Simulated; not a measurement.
# O4YClBi2KF3Co, a composed functional: a self-consistent calculation at fixed positions

Program: an electronic-structure code (development build), plane waves with its own PAW datasets. The cell is a stack of two films. It was generated, and needn't be a real material.

## Input

Lengths are in Å, energies in eV and positions fractional. Keys for the starting density, mixing and convergence are left out.

```yaml
crystal:
  lattice:
    - [3.979643, -0.07993, 0.026087]
    - [-0.07993, 4.042813, -0.045902]
    - [0.08992, -0.158221, 14.397261]
  atoms:
    - { symbol: O, position: [0.654006, 0.964139, 0.473207] }
    - { symbol: O, position: [0.149176, 0.497268, 0.479534] }
    - { symbol: O, position: [0.655505, 0.99365, 0.053023] }
    - { symbol: O, position: [0.158393, 0.484561, 0.045659] }
    - { symbol: "Y", position: [0.160766, 0.978602, 0.561703] }
    - { symbol: Cl, position: [0.146157, 0.974547, 0.255715] }
    - { symbol: Bi, position: [0.646565, 0.497163, 0.394379] }
    - { symbol: Bi, position: [0.643964, 0.47403, 0.130233] }
    - { symbol: K, position: [0.451802, 0.498201, 0.73092] }
    - { symbol: F, position: [0.948008, 0.014998, 0.729326] }
    - { symbol: F, position: [0.447127, 0.988058, 0.892757] }
    - { symbol: F, position: [0.947237, 0.473262, 0.891913] }
    - { symbol: Co, position: [0.965198, 0.995703, 0.891437] }
kpoints:
  mp_grid: { grid: [5, 5, 2], shift: [0.0, 0.5, 0.5] }
magnetization:
  spin_polarized: true
scf:
  occupations: { method: gaussian, width: 0.1551 }
hamiltonian:
  pseudopotentials: { kind: paw }
  xc: { exchange: { pbe: 0.31, rpbe: 0.69 }, correlation: pbe }
basis:
  ecutwfc: 420
```

## Result

- Free energy: -41124.9394 eV per cell, -3163.4569 eV per atom (its zero depends on the PAW datasets)
- Energy extrapolated to zero smearing: -41124.9166 eV per cell
- Valence electrons: 119
- k-points at the start of the run: 25
- Spin: collinear
- Total spin moment of the cell: about 3.1 μB

Electrons near each atom are the smooth valence density's integral over a sphere (radii in Å: O 0.95, Y 1.40, Cl 1.28, Bi 1.40, K 1.40, F 0.96, Co 1.39). The spheres may overlap, only waves up to 11 Å⁻¹ are summed, and the values aren't ionic charges. The spin moments are the program's own, from other spheres that don't overlap.

| Atom | Electrons | Spin moment, μB |
|---|---|---|
| O 1 | 5.67 | -0.02 |
| O 2 | 5.66 | -0.02 |
| O 3 | 5.46 | 0.45 |
| O 4 | 5.41 | 0.53 |
| Y 5 | 8.84 | -0.10 |
| Cl 6 | 6.17 | -0.01 |
| Bi 7 | 12.61 | -0.01 |
| Bi 8 | 12.63 | -0.01 |
| K 9 | 7.86 | -0.04 |
| F 10 | 6.67 | 0.00 |
| F 11 | 6.72 | 0.11 |
| F 12 | 6.71 | 0.11 |
| Co 13 | 16.24 | 2.56 |

Long-wave Fourier components of the smooth valence density, as its integral over the cell times exp(-iG·r), in electrons:

| h k l | d, Å | Re | Im |
|---|---|---|---|
| 0 0 1 | 14.394 | 10.1 | 7.00 |
| 0 0 2 | 7.197 | 15.1 | 15.4 |
| 0 0 3 | 4.798 | -17.6 | -5.77 |
| 0 1 0 | 4.040 | 5.41 | -0.20 |
| 1 0 0 | 3.977 | 7.82 | 9.36 |
| 0 1 -1 | 3.912 | 5.59 | -22.3 |
| 0 1 1 | 3.867 | 5.66 | 15.9 |
| 1 0 1 | 3.845 | 14.3 | 21.6 |
| 1 0 -1 | 3.821 | 0.24 | -8.69 |
| 0 0 4 | 3.598 | -14.0 | 10.8 |
| 0 1 -2 | 3.556 | 2.01 | -7.77 |
| 1 0 2 | 3.499 | -4.44 | 11.7 |
| 0 1 2 | 3.490 | -0.39 | 10.3 |
| 1 0 -2 | 3.463 | 7.41 | -9.78 |

This state isn't known to be the ground state.
